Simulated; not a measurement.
# P4B8, a composed functional: a self-consistent calculation at fixed positions

Program: an electronic-structure code (development build), plane waves with its own PAW datasets. The cell is a known structure type with other elements put in, at an estimated volume. It was generated, and needn't be a real material.

## Input

Lengths are in Å, energies in eV and positions fractional. Keys for the starting density, mixing and convergence are left out.

```yaml
crystal:
  lattice:
    - [6.068999, 0.0, 0.0]
    - [0.0, 5.194204, 0.0]
    - [0.0, 0.0, 3.39621]
  atoms:
    - { symbol: P, position: [0.1135, 0.2455, 0.25] }
    - { symbol: P, position: [0.8865, 0.7545, 0.75] }
    - { symbol: P, position: [0.6135, 0.2545, 0.75] }
    - { symbol: P, position: [0.3865, 0.7455, 0.25] }
    - { symbol: B, position: [0.0736, 0.8585, 0.25] }
    - { symbol: B, position: [0.9264, 0.1415, 0.75] }
    - { symbol: B, position: [0.5736, 0.6415, 0.75] }
    - { symbol: B, position: [0.4264, 0.3585, 0.25] }
    - { symbol: B, position: [0.8414, 0.478, 0.25] }
    - { symbol: B, position: [0.1586, 0.522, 0.75] }
    - { symbol: B, position: [0.3414, 0.022, 0.75] }
    - { symbol: B, position: [0.6586, 0.978, 0.25] }
kpoints:
  mp_grid: { grid: [3, 4, 5], shift: [0.0, 0.0, 0.5] }
magnetization:
  spin_polarized: false
scf:
  occupations: { method: fermi_dirac }
  lower_state_search: "off"
hamiltonian:
  pseudopotentials: { kind: paw }
  xc:
    exchange: { pbe: { weight: 1.0, kappa: 0.946, mu: 0.1533 } }
    correlation: pbe
basis:
  ecutwfc: 420
```

## Result

- Free energy: -4187.8997 eV per cell, -348.9916 eV per atom (its zero depends on the PAW datasets)
- Energy extrapolated to zero smearing: -4187.8199 eV per cell
- Valence electrons: 44
- k-points at the start of the run: 18
- Spin: not polarised

Electrons near each atom are the smooth valence density's integral over a sphere (radii in Å: P 1.39, B 1.15). The spheres may overlap, only waves up to 11 Å⁻¹ are summed, and the values aren't ionic charges.

| Atom | Electrons |
|---|---|
| P 1 | 5.44 |
| P 2 | 5.44 |
| P 3 | 5.44 |
| P 4 | 5.44 |
| B 5 | 2.99 |
| B 6 | 2.99 |
| B 7 | 2.99 |
| B 8 | 2.99 |
| B 9 | 2.67 |
| B 10 | 2.67 |
| B 11 | 2.67 |
| B 12 | 2.67 |

Long-wave Fourier components of the smooth valence density, as its integral over the cell times exp(-iG·r), in electrons:

| h k l | d, Å | Re | Im |
|---|---|---|---|
| 1 1 0 | 3.946 | 0.46 | 0.00 |
| 1 -1 0 | 3.946 | 0.46 | 0.00 |
| 2 0 0 | 3.034 | 2.11 | 0.00 |
| 1 0 1 | 2.964 | -2.45 | 0.00 |
| 1 0 -1 | 2.964 | 2.45 | 0.00 |
| 2 1 0 | 2.620 | -1.71 | 0.00 |
| 2 -1 0 | 2.620 | 1.71 | 0.00 |
| 0 2 0 | 2.597 | -1.79 | 0.00 |
| 1 1 1 | 2.574 | -1.05 | 0.00 |
| 1 1 -1 | 2.574 | 1.05 | 0.00 |
| 1 -1 1 | 2.574 | 1.05 | 0.00 |
| 1 -1 -1 | 2.574 | -1.05 | 0.00 |
| 1 2 0 | 2.388 | 0.65 | 0.00 |
| 1 -2 0 | 2.388 | -0.65 | 0.00 |

This state isn't known to be the ground state.
